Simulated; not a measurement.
# K3GaF6, PBE0: a self-consistent calculation at fixed positions

Program: an electronic-structure code (development build), plane waves with its own PAW datasets. The cell matches entry 2108655 of the Crystallography Open Database, at 0.984 times its volume per atom.

## Input

Lengths are in Å, energies in eV and positions fractional. Keys for the starting density, mixing and convergence are left out.

```yaml
crystal:
  lattice:
    - [0.0, 4.309617, 4.309617]
    - [4.309617, 0.0, 4.309617]
    - [4.309617, 4.309617, 0.0]
  atoms:
    - { symbol: K, position: [0.25, 0.25, 0.25] }
    - { symbol: K, position: [0.75, 0.75, 0.75] }
    - { symbol: K, position: [0.0, 0.0, 0.0] }
    - { symbol: Ga, position: [0.5, 0.5, 0.5] }
    - { symbol: F, position: [0.7098, 0.2902, 0.2902] }
    - { symbol: F, position: [0.2902, 0.7098, 0.2902] }
    - { symbol: F, position: [0.2902, 0.7098, 0.7098] }
    - { symbol: F, position: [0.7098, 0.2902, 0.7098] }
    - { symbol: F, position: [0.2902, 0.2902, 0.7098] }
    - { symbol: F, position: [0.7098, 0.7098, 0.2902] }
kpoints:
  mp_grid: { grid: [2, 2, 2], shift: [0, 0, 0] }
magnetization:
  spin_polarized: false
scf:
  occupations: { method: fermi_dirac }
hamiltonian:
  pseudopotentials: { kind: paw }
  xc: pbe0
basis:
  ecutwfc: 420
```

## Result

The hybrid ran on the mesh above. Its free energy and density were then corrected to a 4×4×4 mesh, by adding the change that a PBE run showed between the two meshes.

- Free energy: -13260.9315 eV per cell, -1326.0932 eV per atom (its zero depends on the PAW datasets)
- Valence electrons: 82
- k-points at the start of the run: 3
- Spin: not polarised

Electrons near each atom are the smooth valence density's integral over a sphere (radii in Å: K 1.40, Ga 1.40, F 0.96). The spheres may overlap, only waves up to 11 Å⁻¹ are summed, and the values aren't ionic charges.

| Atom | Electrons |
|---|---|
| K 1 | 7.82 |
| K 2 | 7.82 |
| K 3 | 7.90 |
| Ga 4 | 14.53 |
| F 5 | 6.80 |
| F 6 | 6.80 |
| F 7 | 6.80 |
| F 8 | 6.80 |
| F 9 | 6.80 |
| F 10 | 6.80 |

Long-wave Fourier components of the smooth valence density, as its integral over the cell times exp(-iG·r), in electrons:

| h k l | d, Å | Re | Im |
|---|---|---|---|
| 0 0 1 | 4.976 | -13.7 | 0.00 |
| 0 1 0 | 4.976 | -13.7 | 0.00 |
| 1 0 0 | 4.976 | -13.7 | 0.00 |
| 1 1 1 | 4.976 | -13.7 | 0.00 |
| 0 1 1 | 4.310 | 18.3 | 0.00 |
| 1 0 1 | 4.310 | 18.3 | 0.00 |
| 1 1 0 | 4.310 | 18.3 | 0.00 |
| 0 1 -1 | 3.047 | 16.0 | 0.00 |
| 1 0 -1 | 3.047 | 16.0 | 0.00 |
| 1 1 2 | 3.047 | 16.0 | 0.00 |
| 1 2 1 | 3.047 | 16.0 | 0.00 |
| 1 -1 0 | 3.047 | 16.0 | 0.00 |
| 2 1 1 | 3.047 | 16.0 | 0.00 |
| 0 1 2 | 2.599 | -1.99 | 0.00 |

This state isn't known to be the ground state.
